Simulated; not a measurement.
# NSm3In, PBE: a self-consistent calculation at fixed positions

Program: an electronic-structure code (development build), plane waves with its own PAW datasets. The cell is a known structure type with other elements put in, at an estimated volume. It was generated, and needn't be a real material.

## Input

Lengths are in Å, energies in eV and positions fractional. Keys for the starting density, mixing and convergence are left out.

```yaml
crystal:
  lattice:
    - [4.984219, 0.0, 0.0]
    - [0.0, 4.984219, 0.0]
    - [0.0, 0.0, 4.984219]
  atoms:
    - { symbol: "N", position: [0.5, 0.5, 0.5] }
    - { symbol: Sm, position: [0.5, 0.5, 0.0] }
    - { symbol: Sm, position: [0.0, 0.5, 0.5] }
    - { symbol: Sm, position: [0.5, 0.0, 0.5] }
    - { symbol: In, position: [0.0, 0.0, 0.0] }
kpoints:
  mp_grid: { grid: [4, 4, 4], shift: [0.5, 0.5, 0.5] }
magnetization:
  spin_polarized: false
scf:
  occupations: { method: fermi_dirac }
  lower_state_search: "off"
hamiltonian:
  pseudopotentials: { kind: paw }
  xc: pbe
basis:
  ecutwfc: 420
```

## Result

- Free energy: -30706.3814 eV per cell, -6141.2763 eV per atom (its zero depends on the PAW datasets)
- Energy extrapolated to zero smearing: -30705.2554 eV per cell
- Valence electrons: 66
- k-points at the start of the run: 4
- Spin: not polarised

Electrons near each atom are the smooth valence density's integral over a sphere (radii in Å: N 1.02, Sm 1.40, In 1.40). The spheres may overlap, only waves up to 11 Å⁻¹ are summed, and the values aren't ionic charges.

| Atom | Electrons |
|---|---|
| N 1 | 4.78 |
| Sm 2 | 13.74 |
| Sm 3 | 13.74 |
| Sm 4 | 13.74 |
| In 5 | 11.48 |

Long-wave Fourier components of the smooth valence density, as its integral over the cell times exp(-iG·r), in electrons:

| h k l | d, Å | Re | Im |
|---|---|---|---|
| 0 0 1 | 4.984 | -6.29 | 0.00 |
| 0 1 0 | 4.984 | -6.29 | 0.00 |
| 1 0 0 | 4.984 | -6.29 | 0.00 |
| 0 1 1 | 3.524 | 2.58 | 0.00 |
| 0 1 -1 | 3.524 | 2.58 | 0.00 |
| 1 0 1 | 3.524 | 2.58 | 0.00 |
| 1 0 -1 | 3.524 | 2.58 | 0.00 |
| 1 1 0 | 3.524 | 2.58 | 0.00 |
| 1 -1 0 | 3.524 | 2.58 | 0.00 |
| 1 1 1 | 2.878 | 28.8 | 0.00 |
| 1 1 -1 | 2.878 | 28.8 | 0.00 |
| 1 -1 1 | 2.878 | 28.8 | 0.00 |
| 1 -1 -1 | 2.878 | 28.8 | 0.00 |
| 0 0 2 | 2.492 | 30.4 | 0.00 |

This state isn't known to be the ground state.
